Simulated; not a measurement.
# Rh4As4Se4, r2SCAN: a self-consistent calculation at fixed positions

Program: an electronic-structure code (development build), plane waves with its own PAW datasets. The cell is a known structure type with other elements put in, at an estimated volume. It was generated, and needn't be a real material.

## Input

Lengths are in Å, energies in eV and positions fractional. Keys for the starting density, mixing and convergence are left out.

```yaml
crystal:
  lattice:
    - [6.137604, 0.0, 0.0]
    - [0.0, 6.137604, 0.0]
    - [0.0, 0.0, 6.137604]
  atoms:
    - { symbol: Rh, position: [0.9939, 0.9939, 0.9939] }
    - { symbol: Rh, position: [0.5061, 0.0061, 0.4939] }
    - { symbol: Rh, position: [0.4939, 0.5061, 0.0061] }
    - { symbol: Rh, position: [0.0061, 0.4939, 0.5061] }
    - { symbol: As, position: [0.61403, 0.61403, 0.61403] }
    - { symbol: As, position: [0.88597, 0.38597, 0.11403] }
    - { symbol: As, position: [0.11403, 0.88597, 0.38597] }
    - { symbol: As, position: [0.38597, 0.11403, 0.88597] }
    - { symbol: Se, position: [0.3838, 0.3838, 0.3838] }
    - { symbol: Se, position: [0.1162, 0.6162, 0.8838] }
    - { symbol: Se, position: [0.8838, 0.1162, 0.6162] }
    - { symbol: Se, position: [0.6162, 0.8838, 0.1162] }
kpoints:
  mp_grid: { grid: [3, 3, 3], shift: [0.0, 0.0, 0.0] }
magnetization:
  spin_polarized: false
scf:
  occupations: { method: fermi_dirac }
  lower_state_search: "off"
hamiltonian:
  pseudopotentials: { kind: paw }
  xc: r2scan
basis:
  ecutwfc: 500
```

## Result

- Free energy: -67038.8544 eV per cell, -5586.5712 eV per atom (its zero depends on the PAW datasets)
- Energy extrapolated to zero smearing: -67038.8504 eV per cell
- Valence electrons: 192
- k-points at the start of the run: 4
- Spin: not polarised

Electrons near each atom are the smooth valence density's integral over a sphere (radii in Å: Rh 1.40, As 1.40, Se 1.40). The spheres may overlap, only waves up to 11 Å⁻¹ are summed, and the values aren't ionic charges.

| Atom | Electrons |
|---|---|
| Rh 1 | 16.29 |
| Rh 2 | 16.29 |
| Rh 3 | 16.29 |
| Rh 4 | 16.29 |
| As 5 | 14.01 |
| As 6 | 14.01 |
| As 7 | 14.01 |
| As 8 | 14.01 |
| Se 9 | 15.15 |
| Se 10 | 15.15 |
| Se 11 | 15.15 |
| Se 12 | 15.15 |

Long-wave Fourier components of the smooth valence density, as the integral over the cell of the density times exp(-iG·r), in electrons:

| h k l | d, Å | Re | Im |
|---|---|---|---|
| 0 1 1 | 4.340 | 0.00 | 3.93 |
| 0 1 -1 | 4.340 | 0.00 | 3.93 |
| 1 0 1 | 4.340 | 0.00 | 3.93 |
| 1 0 -1 | 4.340 | 0.00 | -3.93 |
| 1 1 0 | 4.340 | 0.00 | 3.93 |
| 1 -1 0 | 4.340 | 0.00 | 3.93 |
| 1 1 1 | 3.543 | 9.66 | 1.66 |
| 1 1 -1 | 3.543 | 9.66 | -1.66 |
| 1 -1 1 | 3.543 | 9.66 | -1.66 |
| 1 -1 -1 | 3.543 | 9.66 | 1.66 |
| 0 0 2 | 3.069 | 54.0 | 0.00 |
| 0 2 0 | 3.069 | 54.0 | 0.00 |
| 2 0 0 | 3.069 | 54.0 | 0.00 |
| 0 1 2 | 2.745 | 0.00 | 0.81 |

This state isn't known to be the ground state.
